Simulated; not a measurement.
# Ag3SI, r2SCAN: a self-consistent calculation at fixed positions

Program: an electronic-structure code (development build), plane waves with its own PAW datasets. The cell is strained, with displaced atoms. It was generated, and needn't be a real material.

## Input

Lengths are in Å, energies in eV and positions fractional. Keys for the starting density, mixing and convergence are left out.

```yaml
crystal:
  lattice:
    - [4.923529, 0.100481, 0.019202]
    - [0.100481, 4.917518, -0.094506]
    - [0.019202, -0.094506, 5.012659]
  atoms:
    - { symbol: Ag, position: [0.467393, 0.50074, 0.004294] }
    - { symbol: Ag, position: [0.995491, 0.56136, 0.497421] }
    - { symbol: Ag, position: [0.52018, 0.986596, 0.451585] }
    - { symbol: S, position: [0.556116, 0.451149, 0.474271] }
    - { symbol: I, position: [0.994397, 0.008215, 0.990111] }
kpoints:
  mp_grid: { grid: [4, 4, 4], shift: [0.0, 0.0, 0.5] }
magnetization:
  spin_polarized: false
scf:
  occupations: { method: gaussian, width: 0.0262 }
  lower_state_search: "off"
hamiltonian:
  pseudopotentials: { kind: paw }
  xc: r2scan
basis:
  ecutwfc: 500
```

## Result

- Free energy: -31245.9150 eV per cell, -6249.1830 eV per atom (its zero depends on the PAW datasets)
- Energy extrapolated to zero smearing: -31245.9150 eV per cell
- Valence electrons: 80
- k-points at the start of the run: 32
- Spin: not polarised

Electrons near each atom are the smooth valence density's integral over a sphere (radii in Å: Ag 1.40, S 1.32, I 1.40). The spheres may overlap, only waves up to 11 Å⁻¹ are summed, and the values aren't ionic charges.

| Atom | Electrons |
|---|---|
| Ag 1 | 17.94 |
| Ag 2 | 18.04 |
| Ag 3 | 18.04 |
| S 4 | 5.61 |
| I 5 | 15.07 |

Long-wave Fourier components of the smooth valence density, as the integral over the cell of the density times exp(-iG·r), in electrons:

| h k l | d, Å | Re | Im |
|---|---|---|---|
| 0 0 1 | 5.010 | -6.03 | -5.41 |
| 1 0 0 | 4.920 | -6.04 | 1.26 |
| 0 1 0 | 4.912 | -5.45 | 5.40 |
| 0 1 -1 | 3.576 | -0.02 | -3.57 |
| 1 1 0 | 3.550 | 1.44 | 7.94 |
| 1 0 1 | 3.526 | 0.70 | -0.17 |
| 1 0 -1 | 3.495 | -0.57 | -11.2 |
| 0 1 1 | 3.442 | 0.44 | -8.16 |
| 1 -1 0 | 3.407 | 1.12 | -0.80 |
| 1 1 -1 | 2.926 | 42.7 | -6.20 |
| 1 1 1 | 2.868 | 42.7 | 1.35 |
| 1 -1 1 | 2.861 | 42.7 | 11.0 |
| 1 -1 -1 | 2.775 | 40.9 | 3.45 |
| 0 0 2 | 2.505 | 40.8 | 7.57 |

This state isn't known to be the ground state.
